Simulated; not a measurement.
# Rh2N4, r2SCAN: a self-consistent calculation at fixed positions

Program: an electronic-structure code (development build), plane waves with its own PAW datasets. The cell is a known structure type with other elements put in, at an estimated volume. It was generated, and needn't be a real material.

## Input

Lengths are in Å, energies in eV and positions fractional. Keys for the starting density, mixing and convergence are left out.

```yaml
crystal:
  lattice:
    - [-2.1448562, 2.1448562, 2.48452303]
    - [2.1448562, -2.1448562, 2.48452303]
    - [2.1448562, 2.1448562, -2.48452303]
  atoms:
    - { symbol: Rh, position: [0.25, 0.25, 0.0] }
    - { symbol: Rh, position: [0.75, 0.75, 0.0] }
    - { symbol: "N", position: [0.1151, 0.6151, 0.7302] }
    - { symbol: "N", position: [0.6151, 0.8849, 0.5] }
    - { symbol: "N", position: [0.8849, 0.3849, 0.2698] }
    - { symbol: "N", position: [0.3849, 0.1151, 0.5] }
kpoints:
  mp_grid: { grid: [6, 6, 6], shift: [0.5, 0.5, 0.5] }
magnetization:
  spin_polarized: false
scf:
  occupations: { method: fermi_dirac }
  lower_state_search: "off"
hamiltonian:
  pseudopotentials: { kind: paw }
  xc: r2scan
basis:
  ecutwfc: 500
```

## Result

- Free energy: -14361.3268 eV per cell, -2393.5545 eV per atom (its zero depends on the PAW datasets)
- Energy extrapolated to zero smearing: -14361.2734 eV per cell
- Valence electrons: 54
- k-points at the start of the run: 28
- Spin: not polarised

Electrons near each atom are the smooth valence density's integral over a sphere (radii in Å: Rh 1.40, N 1.02). The spheres may overlap, only waves up to 11 Å⁻¹ are summed, and the values aren't ionic charges.

| Atom | Electrons |
|---|---|
| Rh 1 | 17.10 |
| Rh 2 | 17.10 |
| N 3 | 5.28 |
| N 4 | 5.28 |
| N 5 | 5.28 |
| N 6 | 5.28 |

Long-wave Fourier components of the smooth valence density, as its integral over the cell times exp(-iG·r), in electrons:

| h k l | d, Å | Re | Im |
|---|---|---|---|
| 0 0 1 | 3.033 | 14.2 | 0.00 |
| 1 -1 0 | 3.033 | 14.2 | 0.00 |
| 1 1 -1 | 2.485 | -6.92 | 0.00 |
| 1 -1 1 | 2.145 | 15.7 | 0.00 |
| 1 -1 -1 | 2.145 | 15.7 | 0.00 |
| 0 2 -1 | 1.922 | -16.8 | 0.00 |
| 1 1 0 | 1.922 | -16.8 | 0.00 |
| 1 1 -2 | 1.922 | -16.8 | 0.00 |
| 2 0 -1 | 1.922 | -16.8 | 0.00 |
| 0 1 1 | 1.790 | -4.51 | 0.00 |
| 0 1 -2 | 1.790 | 4.51 | 0.00 |
| 1 0 1 | 1.790 | 4.51 | 0.00 |
| 1 0 -2 | 1.790 | -4.51 | 0.00 |
| 1 -2 0 | 1.790 | 4.51 | 0.00 |

This state isn't known to be the ground state.
